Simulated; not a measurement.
# Lu6Sb2Te, PBE with spin-orbit coupling: a self-consistent calculation at fixed positions

Program: an electronic-structure code (development build), plane waves with its own PAW datasets. The cell is a known structure type with other elements put in, then strained and with its atoms displaced. It was generated, and needn't be a real material.

## Input

Lengths are in Å, energies in eV and positions fractional. Keys for the starting density, mixing and convergence are left out.

```yaml
crystal:
  lattice:
    - [8.456834, 0.002514, 0.014715]
    - [-4.22624, 7.298525, -0.020927]
    - [0.00758, -0.008071, 4.357285]
  atoms:
    - { symbol: Lu, position: [0.606222, 0.998685, 0.518895] }
    - { symbol: Lu, position: [0.388034, 0.39267, 0.491087] }
    - { symbol: Lu, position: [0.004419, 0.61166, 0.505355] }
    - { symbol: Sb, position: [0.333263, 0.666026, 0.995402] }
    - { symbol: Sb, position: [0.663935, 0.329695, 0.008528] }
    - { symbol: Lu, position: [0.239304, 0.998753, 0.01557] }
    - { symbol: Lu, position: [0.764793, 0.769791, 0.003274] }
    - { symbol: Lu, position: [0.995731, 0.230266, 0.000628] }
    - { symbol: Te, position: [0.999703, 0.00528, 0.509751] }
kpoints:
  mp_grid: { grid: [3, 3, 4], shift: [0.5, 0.5, 0.0] }
magnetization:
  noncollinear: true
  spin_orbit: true
scf:
  occupations: { method: fermi_dirac }
hamiltonian:
  pseudopotentials: { kind: paw_fr }
  xc: pbe
basis:
  ecutwfc: 420
```

## Result

- Free energy: -108458.6823 eV per cell, -12050.9647 eV per atom (its zero depends on the PAW datasets)
- Energy extrapolated to zero smearing: -108458.5555 eV per cell
- Valence electrons: 196
- k-points at the start of the run: 19
- Spin: spinor wavefunctions, with every site's spin moment under 0.01 μB

Electrons near each atom are the smooth valence density's integral over a sphere (radii in Å: Lu 1.40, Sb 1.40, Te 1.40). The spheres may overlap, only waves up to 11 Å⁻¹ are summed, and the values aren't ionic charges.

| Atom | Electrons |
|---|---|
| Lu 1 | 22.70 |
| Lu 2 | 22.69 |
| Lu 3 | 22.67 |
| Sb 4 | 13.11 |
| Sb 5 | 13.09 |
| Lu 6 | 22.84 |
| Lu 7 | 22.86 |
| Lu 8 | 22.89 |
| Te 9 | 14.31 |

Long-wave Fourier components of the smooth valence density, as its integral over the cell times exp(-iG·r), in electrons:

| h k l | d, Å | Re | Im |
|---|---|---|---|
| 1 0 0 | 7.320 | 14.8 | -0.80 |
| 1 -1 0 | 7.316 | 14.6 | 1.93 |
| 0 1 0 | 7.300 | 17.3 | 0.20 |
| 0 0 1 | 4.357 | 11.1 | -0.08 |
| 2 -1 0 | 4.228 | -9.50 | -6.99 |
| 1 1 0 | 4.219 | -7.88 | 9.97 |
| 1 -2 0 | 4.217 | -8.98 | 9.38 |
| 1 -1 1 | 3.752 | 7.86 | -3.25 |
| 0 1 -1 | 3.748 | 14.6 | -1.68 |
| 1 0 1 | 3.746 | 8.24 | 1.83 |
| 1 0 -1 | 3.742 | 13.9 | 1.33 |
| 1 -1 -1 | 3.736 | 15.0 | 2.86 |
| 0 1 1 | 3.735 | 11.6 | 1.29 |
| 2 0 0 | 3.660 | 8.72 | 1.06 |

This state isn't known to be the ground state.
